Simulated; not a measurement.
# Ca3V2O8, LDA: a self-consistent calculation at fixed positions

Program: an electronic-structure code (development build), plane waves with its own PAW datasets. The cell matches entry 9014364 of the Crystallography Open Database, at 1.000 times its volume per atom.

## Input

Lengths are in Å, energies in eV and positions fractional. Keys for the starting density, mixing and convergence are left out.

```yaml
crystal:
  lattice:
    - [4.83575, 2.71638, 0.0]
    - [4.83575, -2.71638, 0.0]
    - [3.20469, 0.0, -6.30343]
  atoms:
    - { symbol: Ca, position: [0.0, 0.0, 0.0] }
    - { symbol: Ca, position: [0.7997, 0.7997, 0.5998] }
    - { symbol: Ca, position: [0.2003, 0.2003, 0.4002] }
    - { symbol: V, position: [0.5926, 0.5926, 0.218] }
    - { symbol: V, position: [0.4074, 0.4074, 0.782] }
    - { symbol: O, position: [0.734, 0.734, 0.293] }
    - { symbol: O, position: [0.266, 0.266, 0.707] }
    - { symbol: O, position: [0.674, 0.674, 0.958] }
    - { symbol: O, position: [0.326, 0.326, 0.042] }
    - { symbol: O, position: [0.7867, 0.2487, 0.6942] }
    - { symbol: O, position: [0.7513, 0.2133, 0.3058] }
    - { symbol: O, position: [0.2133, 0.7513, 0.3058] }
    - { symbol: O, position: [0.2487, 0.7867, 0.6942] }
kpoints:
  mp_grid: { grid: [4, 4, 3], shift: [0.0, 0.0, 0.5] }
magnetization:
  spin_polarized: false
scf:
  occupations: { method: fermi_dirac }
  lower_state_search: "off"
hamiltonian:
  pseudopotentials: { kind: paw }
  xc: lda
basis:
  ecutwfc: 420
```

## Result

- Free energy: -15497.9168 eV per cell, -1192.1474 eV per atom (its zero depends on the PAW datasets)
- Energy extrapolated to zero smearing: -15497.9168 eV per cell
- Valence electrons: 104
- k-points at the start of the run: 17
- Spin: not polarised

Electrons near each atom are the smooth valence density's integral over a sphere (radii in Å: Ca 1.40, V 1.40, O 0.95). The spheres may overlap, only waves up to 11 Å⁻¹ are summed, and the values aren't ionic charges.

| Atom | Electrons |
|---|---|
| Ca 1 | 8.45 |
| Ca 2 | 8.49 |
| Ca 3 | 8.49 |
| V 4 | 15.08 |
| V 5 | 15.08 |
| O 6 | 5.72 |
| O 7 | 5.72 |
| O 8 | 5.74 |
| O 9 | 5.74 |
| O 10 | 5.68 |
| O 11 | 5.68 |
| O 12 | 5.68 |
| O 13 | 5.68 |

Long-wave Fourier components of the smooth valence density, as its integral over the cell times exp(-iG·r), in electrons:

| h k l | d, Å | Re | Im |
|---|---|---|---|
| 0 0 1 | 6.303 | -0.53 | 0.00 |
| 1 1 1 | 4.682 | -10.6 | 0.00 |
| 0 1 0 | 4.596 | -8.70 | 0.00 |
| 1 0 0 | 4.596 | -8.70 | 0.00 |
| 1 1 0 | 4.311 | 7.75 | 0.00 |
| 0 1 1 | 4.232 | 5.71 | 0.00 |
| 1 0 1 | 4.232 | 5.71 | 0.00 |
| 1 1 2 | 3.375 | -11.8 | 0.00 |
| 0 1 -1 | 3.349 | -14.5 | 0.00 |
| 1 0 -1 | 3.349 | -14.5 | 0.00 |
| 0 0 2 | 3.152 | -20.3 | 0.00 |
| 1 1 -1 | 2.983 | 20.1 | 0.00 |
| 0 1 2 | 2.953 | 19.5 | 0.00 |
| 1 0 2 | 2.953 | 19.5 | 0.00 |

This state isn't known to be the ground state.
